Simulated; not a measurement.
# AuBa2H, PBE: a self-consistent calculation at fixed positions

Program: an electronic-structure code (development build), plane waves with its own PAW datasets. The cell is a crystal's, with a point defect. It was generated, and needn't be a real material.

## Input

Lengths are in Å, energies in eV and positions fractional. Keys for the starting density, mixing and convergence are left out.

```yaml
crystal:
  lattice:
    - [4.198797, 0.047895, 0.04983]
    - [-2.05792, 3.634059, 0.024054]
    - [0.056896, -2.342727, 7.37836]
  atoms:
    - { symbol: Au, position: [0.489309, 0.994668, 0.507175] }
    - { symbol: Ba, position: [0.252224, 0.465219, 0.726911] }
    - { symbol: Ba, position: [0.758327, 0.571026, 0.289974] }
    - { symbol: H, position: [0.005983, 0.994046, 0.007848] }
kpoints:
  mp_grid: { grid: [5, 5, 3], shift: [0.0, 0.5, 0.5] }
magnetization:
  spin_polarized: false
scf:
  occupations: { method: fermi_dirac }
hamiltonian:
  pseudopotentials: { kind: paw }
  xc: pbe
basis:
  ecutwfc: 420
```

## Result

- Free energy: -25064.8032 eV per cell, -6266.2008 eV per atom (its zero depends on the PAW datasets)
- Energy extrapolated to zero smearing: -25064.7796 eV per cell
- Valence electrons: 40
- k-points at the start of the run: 38
- Spin: not polarised

Electrons near each atom are the smooth valence density's integral over a sphere (radii in Å: Au 1.40, Ba 1.40, H 0.66). The spheres may overlap, only waves up to 11 Å⁻¹ are summed, and the values aren't ionic charges.

| Atom | Electrons |
|---|---|
| Au 1 | 18.12 |
| Ba 2 | 7.48 |
| Ba 3 | 7.49 |
| H 4 | 0.57 |

Long-wave Fourier components of the smooth valence density, as the integral over the cell of the density times exp(-iG·r), in electrons:

| h k l | d, Å | Re | Im |
|---|---|---|---|
| 0 0 1 | 7.408 | -19.7 | 0.91 |
| 0 0 2 | 3.704 | 5.88 | -0.40 |
| 1 0 0 | 3.646 | -12.4 | -0.95 |
| 0 1 -1 | 3.593 | -13.7 | -0.91 |
| 1 -1 0 | 3.555 | -9.73 | -0.30 |
| 0 1 0 | 3.500 | 5.89 | 1.42 |
| 1 0 -1 | 3.456 | 5.44 | 1.31 |
| 1 -1 1 | 3.437 | 5.47 | -0.50 |
| 1 0 1 | 3.113 | 20.0 | -0.41 |
| 0 1 -2 | 3.018 | 19.4 | 1.52 |
| 1 -1 -1 | 3.015 | 18.5 | 1.71 |
| 0 1 1 | 2.860 | -7.34 | -0.40 |
| 1 -1 2 | 2.809 | -9.81 | 0.48 |
| 1 0 -2 | 2.788 | -7.89 | -1.51 |

This state isn't known to be the ground state.
